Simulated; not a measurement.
# Ca4OSb2, PBE: a self-consistent calculation at fixed positions

Program: an electronic-structure code (development build), plane waves with its own PAW datasets. The cell matches entry 7221475 of the Crystallography Open Database, at 1.000 times its volume per atom.

## Input

Lengths are in Å, energies in eV and positions fractional. Keys for the starting density, mixing and convergence are left out.

```yaml
crystal:
  lattice:
    - [0.0, 4.676941, 0.0]
    - [4.676941, 0.0, 0.0]
    - [2.338471, 2.338471, -8.170897]
  atoms:
    - { symbol: Ca, position: [0.5, 0.0, 0.0] }
    - { symbol: Ca, position: [0.0, 0.5, 0.0] }
    - { symbol: Ca, position: [0.3332, 0.3332, 0.3336] }
    - { symbol: Ca, position: [0.6668, 0.6668, 0.6664] }
    - { symbol: O, position: [0.5, 0.5, 0.0] }
    - { symbol: Sb, position: [0.1387, 0.1387, 0.7226] }
    - { symbol: Sb, position: [0.8613, 0.8613, 0.2774] }
kpoints:
  mp_grid: { grid: [4, 4, 3], shift: [0.0, 0.0, 0.0] }
magnetization:
  spin_polarized: false
scf:
  occupations: { method: fermi_dirac }
  lower_state_search: "off"
hamiltonian:
  pseudopotentials: { kind: paw }
  xc: pbe
basis:
  ecutwfc: 420
```

## Result

- Free energy: -20812.7846 eV per cell, -2973.2549 eV per atom (its zero depends on the PAW datasets)
- Energy extrapolated to zero smearing: -20812.7841 eV per cell
- Valence electrons: 76
- k-points at the start of the run: 17
- Spin: not polarised

Electrons near each atom are the smooth valence density's integral over a sphere (radii in Å: Ca 1.40, O 0.95, Sb 1.40). The spheres may overlap, only waves up to 11 Å⁻¹ are summed, and the values aren't ionic charges.

| Atom | Electrons |
|---|---|
| Ca 1 | 8.59 |
| Ca 2 | 8.59 |
| Ca 3 | 8.37 |
| Ca 4 | 8.37 |
| O 5 | 5.64 |
| Sb 6 | 13.26 |
| Sb 7 | 13.26 |

Long-wave Fourier components of the smooth valence density, as its integral over the cell times exp(-iG·r), in electrons:

| h k l | d, Å | Re | Im |
|---|---|---|---|
| 0 0 1 | 8.171 | 10.1 | 0.00 |
| 0 1 1 | 4.496 | 2.39 | 0.00 |
| 1 0 1 | 4.496 | 2.39 | 0.00 |
| 0 1 0 | 4.496 | 2.39 | 0.00 |
| 1 0 0 | 4.496 | 2.39 | 0.00 |
| 0 0 2 | 4.085 | -8.62 | 0.00 |
| 0 1 2 | 3.549 | -9.95 | 0.00 |
| 0 1 -1 | 3.549 | -9.95 | 0.00 |
| 1 0 2 | 3.549 | -9.95 | 0.00 |
| 1 0 -1 | 3.549 | -9.95 | 0.00 |
| 1 1 1 | 3.307 | 24.0 | 0.00 |
| 1 -1 0 | 3.307 | 24.0 | 0.00 |
| 1 1 0 | 3.066 | -15.6 | 0.00 |
| 1 1 2 | 3.066 | -15.6 | 0.00 |

This state isn't known to be the ground state.
